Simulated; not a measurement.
# S8Ba4Cd4, PBE: a self-consistent calculation at fixed positions

Program: an electronic-structure code (development build), plane waves with its own PAW datasets. The cell is strained, with displaced atoms. It was generated, and needn't be a real material.

## Input

Lengths are in Å, energies in eV and positions fractional. Keys for the starting density, mixing and convergence are left out.

```yaml
crystal:
  lattice:
    - [7.028682, -0.027918, -0.070091]
    - [-0.015984, 4.036242, 0.00414]
    - [-0.134045, 0.01383, 13.598306]
  atoms:
    - { symbol: S, position: [0.420355, 0.227399, 0.244724] }
    - { symbol: S, position: [0.103899, 0.81231, 0.767077] }
    - { symbol: S, position: [0.890706, 0.251742, 0.228027] }
    - { symbol: S, position: [0.594798, 0.75312, 0.729529] }
    - { symbol: Ba, position: [0.151871, 0.7038, 0.357663] }
    - { symbol: Ba, position: [0.39368, 0.269922, 0.868528] }
    - { symbol: Ba, position: [0.609125, 0.735776, 0.146206] }
    - { symbol: Ba, position: [0.844897, 0.262266, 0.654956] }
    - { symbol: S, position: [0.225026, 0.741018, 0.035961] }
    - { symbol: S, position: [0.258358, 0.230242, 0.544765] }
    - { symbol: S, position: [0.763833, 0.767713, 0.486587] }
    - { symbol: S, position: [0.742007, 0.283616, 0.967629] }
    - { symbol: Cd, position: [0.143942, 0.282105, 0.095547] }
    - { symbol: Cd, position: [0.39264, 0.7666, 0.609511] }
    - { symbol: Cd, position: [0.602803, 0.273419, 0.390554] }
    - { symbol: Cd, position: [0.909876, 0.750208, 0.897696] }
kpoints:
  mp_grid: { grid: [3, 5, 2], shift: [0.5, 0.5, 0.0] }
magnetization:
  spin_polarized: false
scf:
  occupations: { method: fermi_dirac }
  lower_state_search: "off"
hamiltonian:
  pseudopotentials: { kind: paw }
  xc: pbe
basis:
  ecutwfc: 420
```

## Result

- Free energy: -64050.0141 eV per cell, -4003.1259 eV per atom (its zero depends on the PAW datasets)
- Energy extrapolated to zero smearing: -64050.0141 eV per cell
- Valence electrons: 168
- k-points at the start of the run: 16
- Spin: not polarised

Electrons near each atom are the smooth valence density's integral over a sphere (radii in Å: S 1.32, Ba 1.40, Cd 1.40). The spheres may overlap, only waves up to 11 Å⁻¹ are summed, and the values aren't ionic charges.

| Atom | Electrons |
|---|---|
| S 1 | 5.55 |
| S 2 | 5.48 |
| S 3 | 5.37 |
| S 4 | 5.68 |
| Ba 5 | 7.37 |
| Ba 6 | 7.44 |
| Ba 7 | 7.50 |
| Ba 8 | 7.46 |
| S 9 | 5.71 |
| S 10 | 5.45 |
| S 11 | 5.30 |
| S 12 | 5.43 |
| Cd 13 | 19.11 |
| Cd 14 | 19.16 |
| Cd 15 | 18.74 |
| Cd 16 | 18.90 |

Long-wave Fourier components of the smooth valence density, as the integral over the cell of the density times exp(-iG·r), in electrons:

| h k l | d, Å | Re | Im |
|---|---|---|---|
| 0 0 1 | 13.596 | 3.30 | 1.58 |
| 1 0 0 | 7.027 | -5.39 | -4.00 |
| 0 0 2 | 6.798 | 9.97 | -3.08 |
| 1 0 -1 | 6.294 | 34.0 | -7.38 |
| 1 0 1 | 6.193 | 30.6 | -0.51 |
| 1 0 -2 | 4.935 | 32.0 | -8.04 |
| 1 0 2 | 4.838 | -25.1 | 1.08 |
| 0 0 3 | 4.532 | 4.77 | 1.57 |
| 0 1 0 | 4.036 | -4.90 | 0.02 |
| 0 1 1 | 3.871 | -36.9 | 4.41 |
| 0 1 -1 | 3.867 | 30.2 | -7.42 |
| 1 0 -3 | 3.844 | -5.25 | -0.84 |
| 1 0 3 | 3.775 | -12.9 | -0.22 |
| 2 0 0 | 3.514 | 0.29 | -1.54 |

This state isn't known to be the ground state.
